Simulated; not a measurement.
# CrSc3C4, PBE +U with spin-orbit coupling: a self-consistent calculation at fixed positions

Program: an electronic-structure code (development build), plane waves with its own PAW datasets. The cell is a known structure type with other elements put in, at an estimated volume. It was generated, and needn't be a real material.

## Input

Lengths are in Å, energies in eV and positions fractional. Keys for the starting density, mixing and convergence are left out.

```yaml
crystal:
  lattice:
    - [0.0, 4.374213, 0.0]
    - [3.363067, 0.0, 0.0]
    - [1.681534, 2.187107, -6.037479]
  atoms:
    - { symbol: Cr, position: [0.0, 0.5, 0.0], spin: 3, spin_axis: [0.25332, 0.32949, -0.90954] }
    - { symbol: Sc, position: [0.5, 0.0, 0.0] }
    - { symbol: Sc, position: [0.81111, 0.81111, 0.37778] }
    - { symbol: Sc, position: [0.18889, 0.18889, 0.62222] }
    - { symbol: C, position: [0.4598, 0.6252, 0.7496] }
    - { symbol: C, position: [0.7906, 0.6252, 0.7496] }
    - { symbol: C, position: [0.5402, 0.3748, 0.2504] }
    - { symbol: C, position: [0.2094, 0.3748, 0.2504] }
kpoints:
  mp_grid: { grid: [5, 6, 3], shift: [0.0, 0.5, 0.5] }
magnetization:
  noncollinear: true
  spin_orbit: true
scf:
  occupations: { method: methfessel_paxton, width: 0.0172 }
hamiltonian:
  pseudopotentials: { kind: paw_fr }
  xc: pbe
  hubbard:
    projectors: all-electron-ortho-atomic
    sites: [{ species: Cr, l: d, u_eff: 5.42 }]
basis:
  ecutwfc: 420
```

## Result

- Free energy: -10788.2824 eV per cell, -1348.5353 eV per atom (its zero depends on the PAW datasets)
- Energy extrapolated to zero smearing: -10788.2824 eV per cell
- Valence electrons: 63
- k-points at the start of the run: 45
- Spin: spinor wavefunctions
- Total spin moment of the cell: about (3.2, 0.2, -0.1) μB

Electrons near each atom are the smooth valence density's integral over a sphere (radii in Å: Cr 1.40, Sc 1.40, C 1.06). The spheres may overlap, only waves up to 11 Å⁻¹ are summed, and the values aren't ionic charges. The spin moments are the program's own, under a smooth weight round each atom that overlaps its neighbours', so an atom can show some of a neighbour's spin and they needn't add up to the total.

| Atom | Electrons | Spin moment (x, y, z), μB |
|---|---|---|
| Cr 1 | 13.95 | 3.07, 0.18, -0.12 |
| Sc 2 | 10.10 | -0.07, 0.00, 0.00 |
| Sc 3 | 9.92 | -0.01, 0.00, 0.00 |
| Sc 4 | 9.92 | -0.01, 0.00, 0.00 |
| C 5 | 4.17 | 0.04, 0.00, 0.00 |
| C 6 | 4.17 | 0.04, 0.00, 0.00 |
| C 7 | 4.17 | 0.04, 0.00, 0.00 |
| C 8 | 4.17 | 0.04, 0.00, 0.00 |

Eigenvalues of the Hubbard occupation matrices (spin and orbital together):

- Cr 1 3d: 0.06 0.07 0.10 0.12 0.24 0.55 0.90 0.90 0.92 0.95

Long-wave Fourier components of the smooth valence density, as its integral over the cell times exp(-iG·r), in electrons:

| h k l | d, Å | Re | Im |
|---|---|---|---|
| 0 0 1 | 6.037 | 8.40 | 0.00 |
| 1 0 1 | 4.113 | 4.85 | 0.00 |
| 1 0 0 | 4.113 | 4.85 | 0.00 |
| 0 1 1 | 3.240 | -5.22 | 0.00 |
| 0 1 0 | 3.240 | -5.22 | 0.00 |
| 0 0 2 | 3.019 | 6.73 | 0.00 |
| 1 0 2 | 2.962 | -5.20 | 0.00 |
| 1 0 -1 | 2.962 | -5.20 | 0.00 |
| 1 -1 0 | 2.666 | 1.27 | 0.00 |
| 1 1 1 | 2.666 | 1.27 | 0.00 |
| 0 1 2 | 2.581 | -7.20 | 0.00 |
| 0 1 -1 | 2.581 | -7.20 | 0.00 |
| 1 1 2 | 2.439 | -20.8 | 0.00 |
| 1 -1 -1 | 2.439 | -20.8 | 0.00 |

This state isn't known to be the ground state.
